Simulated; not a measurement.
# O8Zn4Sr4, PBE: a self-consistent calculation at fixed positions

Program: an electronic-structure code (development build), plane waves with its own PAW datasets. The cell is strained, with displaced atoms. It was generated, and needn't be a real material.

## Input

Lengths are in Å, energies in eV and positions fractional. Keys for the starting density, mixing and convergence are left out.

```yaml
crystal:
  lattice:
    - [3.357896, 0.016331, 0.011886]
    - [0.02847, 5.874362, -0.003871]
    - [0.040341, -0.007536, 11.197386]
  atoms:
    - { symbol: O, position: [0.246367, 0.247336, 0.459189] }
    - { symbol: O, position: [0.76375, 0.255182, 0.956746] }
    - { symbol: O, position: [0.724986, 0.742025, 0.546333] }
    - { symbol: O, position: [0.273917, 0.731946, 0.034684] }
    - { symbol: Zn, position: [0.273092, 0.792667, 0.637794] }
    - { symbol: Zn, position: [0.688207, 0.684188, 0.138417] }
    - { symbol: Zn, position: [0.760152, 0.200069, 0.375101] }
    - { symbol: Zn, position: [0.232921, 0.291453, 0.870865] }
    - { symbol: O, position: [0.251091, 0.02808, 0.745502] }
    - { symbol: O, position: [0.764983, 0.453691, 0.252043] }
    - { symbol: O, position: [0.771451, 0.972658, 0.243013] }
    - { symbol: O, position: [0.2754, 0.55114, 0.747233] }
    - { symbol: Sr, position: [0.244817, 0.210135, 0.120071] }
    - { symbol: Sr, position: [0.741186, 0.307494, 0.618196] }
    - { symbol: Sr, position: [0.757004, 0.816048, 0.88247] }
    - { symbol: Sr, position: [0.25048, 0.673223, 0.376202] }
kpoints:
  mp_grid: { grid: [5, 3, 2], shift: [0.0, 0.5, 0.5] }
magnetization:
  spin_polarized: false
scf:
  occupations: { method: fermi_dirac }
  lower_state_search: "off"
hamiltonian:
  pseudopotentials: { kind: paw }
  xc: pbe
basis:
  ecutwfc: 420
```

## Result

- Free energy: -32004.3923 eV per cell, -2000.2745 eV per atom (its zero depends on the PAW datasets)
- Energy extrapolated to zero smearing: -32004.3923 eV per cell
- Valence electrons: 136
- k-points at the start of the run: 15
- Spin: not polarised

Electrons near each atom are the smooth valence density's integral over a sphere (radii in Å: O 0.95, Zn 1.40, Sr 1.40). The spheres may overlap, only waves up to 11 Å⁻¹ are summed, and the values aren't ionic charges.

| Atom | Electrons |
|---|---|
| O 1 | 5.69 |
| O 2 | 5.69 |
| O 3 | 5.67 |
| O 4 | 5.66 |
| Zn 5 | 12.38 |
| Zn 6 | 11.98 |
| Zn 7 | 11.91 |
| Zn 8 | 11.81 |
| O 9 | 5.70 |
| O 10 | 5.72 |
| O 11 | 5.65 |
| O 12 | 5.68 |
| Sr 13 | 8.14 |
| Sr 14 | 8.13 |
| Sr 15 | 8.16 |
| Sr 16 | 8.13 |

Long-wave Fourier components of the smooth valence density, as the integral over the cell of the density times exp(-iG·r), in electrons:

| h k l | d, Å | Re | Im |
|---|---|---|---|
| 0 0 1 | 11.197 | -0.08 | 0.40 |
| 0 1 0 | 5.874 | -2.85 | -1.03 |
| 0 0 2 | 5.599 | -5.14 | -0.43 |
| 0 1 -1 | 5.205 | 0.95 | -2.36 |
| 0 1 1 | 5.199 | -3.10 | 2.53 |
| 0 1 -2 | 4.056 | -24.2 | -4.48 |
| 0 1 2 | 4.050 | 22.8 | -1.11 |
| 0 0 3 | 3.732 | 0.61 | 1.09 |
| 1 0 0 | 3.358 | -3.69 | -0.57 |
| 1 0 1 | 3.223 | 25.2 | -1.12 |
| 1 0 -1 | 3.210 | -25.6 | -0.82 |
| 0 1 -3 | 3.152 | 3.31 | 1.59 |
| 0 1 3 | 3.148 | 2.12 | 2.54 |
| 0 2 0 | 2.937 | -41.7 | -3.76 |

This state isn't known to be the ground state.
